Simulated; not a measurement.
# Au2Tl2Cl8, PBE with spin-orbit coupling: a self-consistent calculation at fixed positions

Program: an electronic-structure code (development build), plane waves with its own PAW datasets. The cell is strained, with displaced atoms. It was generated, and needn't be a real material.

## Input

Lengths are in Å, energies in eV and positions fractional. Keys for the starting density, mixing and convergence are left out.

```yaml
crystal:
  lattice:
    - [0.044661, 5.891768, 0.064186]
    - [5.97395, -2.898739, -0.126407]
    - [2.122505, -0.088764, -9.701253]
  atoms:
    - { symbol: Au, position: [0.012376, 0.495712, 0.487387] }
    - { symbol: Au, position: [0.511474, 0.481689, 0.022062] }
    - { symbol: Tl, position: [0.218918, 0.014342, 0.742736] }
    - { symbol: Tl, position: [0.758473, 0.008491, 0.252497] }
    - { symbol: Cl, position: [0.818551, 0.136626, 0.567131] }
    - { symbol: Cl, position: [0.681343, 0.902358, 0.911711] }
    - { symbol: Cl, position: [0.171052, 0.856079, 0.40708] }
    - { symbol: Cl, position: [0.34602, 0.11981, 0.052581] }
    - { symbol: Cl, position: [0.759293, 0.591803, 0.653373] }
    - { symbol: Cl, position: [0.229724, 0.481174, 0.853667] }
    - { symbol: Cl, position: [0.323009, 0.486256, 0.348103] }
    - { symbol: Cl, position: [0.835038, 0.507204, 0.141789] }
kpoints:
  mp_grid: { grid: [4, 3, 2], shift: [0.5, 0.0, 0.0] }
magnetization:
  noncollinear: true
  spin_orbit: true
scf:
  occupations: { method: fermi_dirac, width: 0.114 }
hamiltonian:
  pseudopotentials: { kind: paw_fr }
  xc: pbe
basis:
  ecutwfc: 420
```

## Result

- Free energy: -57974.6993 eV per cell, -4831.2249 eV per atom (its zero depends on the PAW datasets)
- Energy extrapolated to zero smearing: -57974.6948 eV per cell
- Valence electrons: 120
- k-points at the start of the run: 12
- Spin: spinor wavefunctions, with every site's spin moment under 0.01 μB

Electrons near each atom are the smooth valence density's integral over a sphere (radii in Å: Au 1.40, Tl 1.40, Cl 1.28). The spheres may overlap, only waves up to 11 Å⁻¹ are summed, and the values aren't ionic charges.

| Atom | Electrons |
|---|---|
| Au 1 | 18.18 |
| Au 2 | 18.12 |
| Tl 3 | 11.09 |
| Tl 4 | 11.10 |
| Cl 5 | 6.40 |
| Cl 6 | 6.13 |
| Cl 7 | 6.39 |
| Cl 8 | 6.37 |
| Cl 9 | 6.08 |
| Cl 10 | 6.19 |
| Cl 11 | 6.17 |
| Cl 12 | 6.30 |

Long-wave Fourier components of the smooth valence density, as its integral over the cell times exp(-iG·r), in electrons:

| h k l | d, Å | Re | Im |
|---|---|---|---|
| 0 0 1 | 9.665 | 0.05 | -3.29 |
| 0 1 0 | 5.837 | -17.2 | -2.02 |
| 0 1 1 | 5.596 | -0.75 | 0.92 |
| 1 0 0 | 5.301 | 3.44 | 0.63 |
| 1 -1 0 | 5.217 | 2.98 | -0.35 |
| 1 -1 -1 | 4.845 | 21.3 | -8.92 |
| 0 0 2 | 4.832 | 16.5 | 0.10 |
| 1 0 1 | 4.823 | -25.8 | 3.63 |
| 0 1 -1 | 4.555 | 0.90 | -7.88 |
| 1 0 -1 | 4.491 | -44.9 | -0.68 |
| 1 -1 1 | 4.373 | 38.2 | -0.45 |
| 0 1 2 | 4.229 | -40.6 | -1.50 |
| 1 -1 -2 | 3.783 | 12.4 | 1.80 |
| 1 0 2 | 3.731 | 13.7 | 2.35 |

This state isn't known to be the ground state.
